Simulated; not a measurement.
# Mn6Tl6Zr, r2SCAN: a self-consistent calculation at fixed positions

Program: an electronic-structure code (development build), plane waves with its own PAW datasets. The cell is a known structure type with other elements put in, then strained and with its atoms displaced. It was generated, and needn't be a real material.

## Input

Lengths are in Å, energies in eV and positions fractional. Keys for the starting density, mixing and convergence are left out.

```yaml
crystal:
  lattice:
    - [2.877056, 4.935972, -0.049744]
    - [-2.681645, 4.823151, -0.115643]
    - [0.10386, -0.15049, 8.662633]
  atoms:
    - { symbol: Mn, position: [0.466066, 0.480481, 0.288984] }
    - { symbol: Mn, position: [0.440879, 0.076105, 0.245474] }
    - { symbol: Mn, position: [0.002309, 0.459596, 0.247132] }
    - { symbol: Mn, position: [0.068416, 0.456563, 0.677622] }
    - { symbol: Mn, position: [0.515003, 0.973819, 0.781816] }
    - { symbol: Mn, position: [0.512202, 0.460134, 0.753998] }
    - { symbol: Tl, position: [0.371468, 0.370996, 0.506534] }
    - { symbol: Tl, position: [0.628321, 0.702827, 0.518142] }
    - { symbol: Zr, position: [0.050512, 0.981105, 0.506667] }
    - { symbol: Tl, position: [0.968048, 0.975995, 0.167066] }
    - { symbol: Tl, position: [0.973901, 0.987441, 0.826929] }
    - { symbol: Tl, position: [0.345723, 0.36981, 0.041754] }
    - { symbol: Tl, position: [0.652412, 0.669832, 0.987854] }
kpoints:
  mp_grid: { grid: [4, 4, 2], shift: [0.5, 0.5, 0.0] }
magnetization:
  spin_polarized: false
scf:
  occupations: { method: fermi_dirac }
  lower_state_search: "off"
hamiltonian:
  pseudopotentials: { kind: paw }
  xc: r2scan
basis:
  ecutwfc: 500
```

## Result

- Free energy: -96352.3006 eV per cell, -7411.7154 eV per atom (its zero depends on the PAW datasets)
- Energy extrapolated to zero smearing: -96351.9679 eV per cell
- Valence electrons: 180
- k-points at the start of the run: 16
- Spin: not polarised

Electrons near each atom are the smooth valence density's integral over a sphere (radii in Å: Mn 1.40, Tl 1.40, Zr 1.40). The spheres may overlap, only waves up to 11 Å⁻¹ are summed, and the values aren't ionic charges.

| Atom | Electrons |
|---|---|
| Mn 1 | 15.13 |
| Mn 2 | 14.84 |
| Mn 3 | 14.51 |
| Mn 4 | 14.81 |
| Mn 5 | 14.60 |
| Mn 6 | 14.65 |
| Tl 7 | 12.21 |
| Tl 8 | 11.66 |
| Zr 9 | 9.90 |
| Tl 10 | 11.46 |
| Tl 11 | 11.49 |
| Tl 12 | 11.74 |
| Tl 13 | 11.57 |

Long-wave Fourier components of the smooth valence density, as its integral over the cell times exp(-iG·r), in electrons:

| h k l | d, Å | Re | Im |
|---|---|---|---|
| 0 0 1 | 8.657 | -5.59 | -0.95 |
| 1 0 0 | 4.913 | -22.9 | -10.1 |
| 1 1 0 | 4.874 | -10.2 | 12.0 |
| 0 1 0 | 4.743 | -18.8 | -8.25 |
| 0 0 2 | 4.328 | -33.4 | -6.90 |
| 1 1 -1 | 4.312 | -4.39 | -0.99 |
| 1 0 1 | 4.281 | -8.75 | 4.57 |
| 1 0 -1 | 4.265 | 5.99 | 10.4 |
| 0 1 -1 | 4.228 | 18.6 | -2.08 |
| 1 1 1 | 4.185 | 3.10 | 3.93 |
| 0 1 1 | 4.094 | 1.03 | 4.91 |
| 1 1 -2 | 3.294 | 3.83 | -18.5 |
| 0 1 -2 | 3.260 | 5.27 | 6.25 |
| 1 0 2 | 3.255 | -2.86 | -11.0 |

This state isn't known to be the ground state.
